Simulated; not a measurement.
# Si2Os2Th, r2SCAN: a self-consistent calculation at fixed positions

Program: an electronic-structure code (development build), plane waves with its own PAW datasets. The cell is a crystal's, with a point defect. It was generated, and needn't be a real material.

## Input

Lengths are in Å, energies in eV and positions fractional. Keys for the starting density, mixing and convergence are left out.

```yaml
crystal:
  lattice:
    - [0.029869, 4.174012, -0.002592]
    - [4.056301, 0.029869, -0.08083]
    - [2.137715, 2.104976, -4.99729]
  atoms:
    - { symbol: Si, position: [0.365073, 0.354076, 0.247504] }
    - { symbol: Os, position: [0.629642, 0.634842, 0.750013] }
    - { symbol: Th, position: [0.017864, 0.991865, 0.000261] }
    - { symbol: Os, position: [0.751525, 0.264772, 0.500039] }
    - { symbol: Si, position: [0.235989, 0.770232, 0.521417] }
kpoints:
  mp_grid: { grid: [5, 5, 4], shift: [0.0, 0.0, 0.5] }
magnetization:
  spin_polarized: false
scf:
  occupations: { method: gaussian, width: 0.1381 }
  lower_state_search: "off"
hamiltonian:
  pseudopotentials: { kind: paw }
  xc: r2scan
basis:
  ecutwfc: 500
```

## Result

- Free energy: -37318.9157 eV per cell, -7463.7831 eV per atom (its zero depends on the PAW datasets)
- Energy extrapolated to zero smearing: -37318.8950 eV per cell
- Valence electrons: 52
- k-points at the start of the run: 50
- Spin: not polarised

Electrons near each atom are the smooth valence density's integral over a sphere (radii in Å: Si 1.40, Os 1.40, Th 1.40). The spheres may overlap, only waves up to 11 Å⁻¹ are summed, and the values aren't ionic charges.

| Atom | Electrons |
|---|---|
| Si 1 | 4.04 |
| Os 2 | 15.56 |
| Th 3 | 8.62 |
| Os 4 | 15.39 |
| Si 5 | 3.98 |

Long-wave Fourier components of the smooth valence density, as its integral over the cell times exp(-iG·r), in electrons:

| h k l | d, Å | Re | Im |
|---|---|---|---|
| 0 0 1 | 4.953 | -7.61 | 10.7 |
| 1 0 1 | 3.847 | -3.89 | -16.6 |
| 1 0 0 | 3.845 | -2.92 | 15.5 |
| 0 1 1 | 3.804 | -3.65 | 3.36 |
| 0 1 0 | 3.701 | -3.67 | -2.11 |
| 1 1 1 | 2.929 | 3.57 | 0.33 |
| 1 -1 0 | 2.887 | 3.44 | -1.35 |
| 0 1 2 | 2.610 | 7.84 | -12.3 |
| 1 0 2 | 2.591 | 8.31 | 1.62 |
| 1 0 -1 | 2.588 | 8.48 | -2.47 |
| 1 1 2 | 2.554 | 11.5 | 5.80 |
| 1 -1 -1 | 2.524 | 10.7 | -6.44 |
| 0 1 -1 | 2.513 | 9.11 | 11.5 |
| 1 1 0 | 2.490 | 9.31 | -7.68 |

This state isn't known to be the ground state.
